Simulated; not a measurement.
# Ge4Ho2Au4, PBE: a self-consistent calculation at fixed positions

Program: an electronic-structure code (development build), plane waves with its own PAW datasets. The cell is a known structure type with other elements put in, at an estimated volume. It was generated, and needn't be a real material.

## Input

Lengths are in Å, energies in eV and positions fractional. Keys for the starting density, mixing and convergence are left out.

```yaml
crystal:
  lattice:
    - [4.34918098, 4.34918098, 0.0]
    - [-4.34918098, 4.34918098, 0.0]
    - [2.17459049, 2.17459049, -5.01278372]
  atoms:
    - { symbol: Ge, position: [0.375, 0.0, 0.25] }
    - { symbol: Ge, position: [0.875, 0.5, 0.25] }
    - { symbol: Ge, position: [0.125, 0.5, 0.75] }
    - { symbol: Ge, position: [0.625, 0.0, 0.75] }
    - { symbol: Ho, position: [0.0, 0.0, 0.0] }
    - { symbol: Ho, position: [0.5, 0.5, 0.0] }
    - { symbol: Au, position: [0.0, 0.75, 0.5] }
    - { symbol: Au, position: [0.5, 0.25, 0.5] }
    - { symbol: Au, position: [0.0, 0.25, 0.5] }
    - { symbol: Au, position: [0.5, 0.75, 0.5] }
kpoints:
  mp_grid: { grid: [4, 3, 4], shift: [0.0, 0.0, 0.0] }
magnetization:
  spin_polarized: true
scf:
  occupations: { method: fermi_dirac }
hamiltonian:
  pseudopotentials: { kind: paw }
  xc: pbe
basis:
  ecutwfc: 420
```

## Result

- Free energy: -92420.0280 eV per cell, -9242.0028 eV per atom (its zero depends on the PAW datasets)
- Energy extrapolated to zero smearing: -92419.9041 eV per cell
- Valence electrons: 174
- k-points at the start of the run: 14
- Spin: collinear
- Total spin moment of the cell: about 6.9 μB

Electrons near each atom are the smooth valence density's integral over a sphere (radii in Å: Ge 1.40, Ho 1.40, Au 1.40). The spheres may overlap, only waves up to 11 Å⁻¹ are summed, and the values aren't ionic charges. The spin moments are the program's own, from other spheres that don't overlap.

| Atom | Electrons | Spin moment, μB |
|---|---|---|
| Ge 1 | 13.29 | -0.01 |
| Ge 2 | 13.29 | -0.01 |
| Ge 3 | 13.29 | -0.01 |
| Ge 4 | 13.29 | -0.01 |
| Ho 5 | 18.83 | 3.46 |
| Ho 6 | 18.83 | 3.46 |
| Au 7 | 18.17 | -0.01 |
| Au 8 | 18.17 | -0.01 |
| Au 9 | 18.17 | -0.01 |
| Au 10 | 18.17 | -0.01 |

Long-wave Fourier components of the smooth valence density, as its integral over the cell times exp(-iG·r), in electrons:

| h k l | d, Å | Re | Im |
|---|---|---|---|
| 0 0 1 | 5.013 | -28.3 | 0.00 |
| 1 1 0 | 3.990 | 0.35 | 0.00 |
| 1 1 1 | 3.990 | 0.35 | 0.00 |
| 1 -1 0 | 3.990 | 0.35 | 0.00 |
| 1 -1 1 | 3.990 | 0.35 | 0.00 |
| 0 2 0 | 3.075 | 18.7 | 0.00 |
| 2 0 1 | 3.075 | 18.7 | 0.00 |
| 1 1 2 | 2.650 | 50.0 | 0.00 |
| 1 1 -1 | 2.650 | 50.0 | 0.00 |
| 1 -1 2 | 2.650 | 50.0 | 0.00 |
| 1 -1 -1 | 2.650 | 50.0 | 0.00 |
| 0 2 1 | 2.621 | 65.4 | 0.00 |
| 0 2 -1 | 2.621 | 65.4 | 0.00 |
| 2 0 0 | 2.621 | 65.4 | 0.00 |

This state isn't known to be the ground state. An open f shell has many self-consistent states, and a run often ends in a higher one.
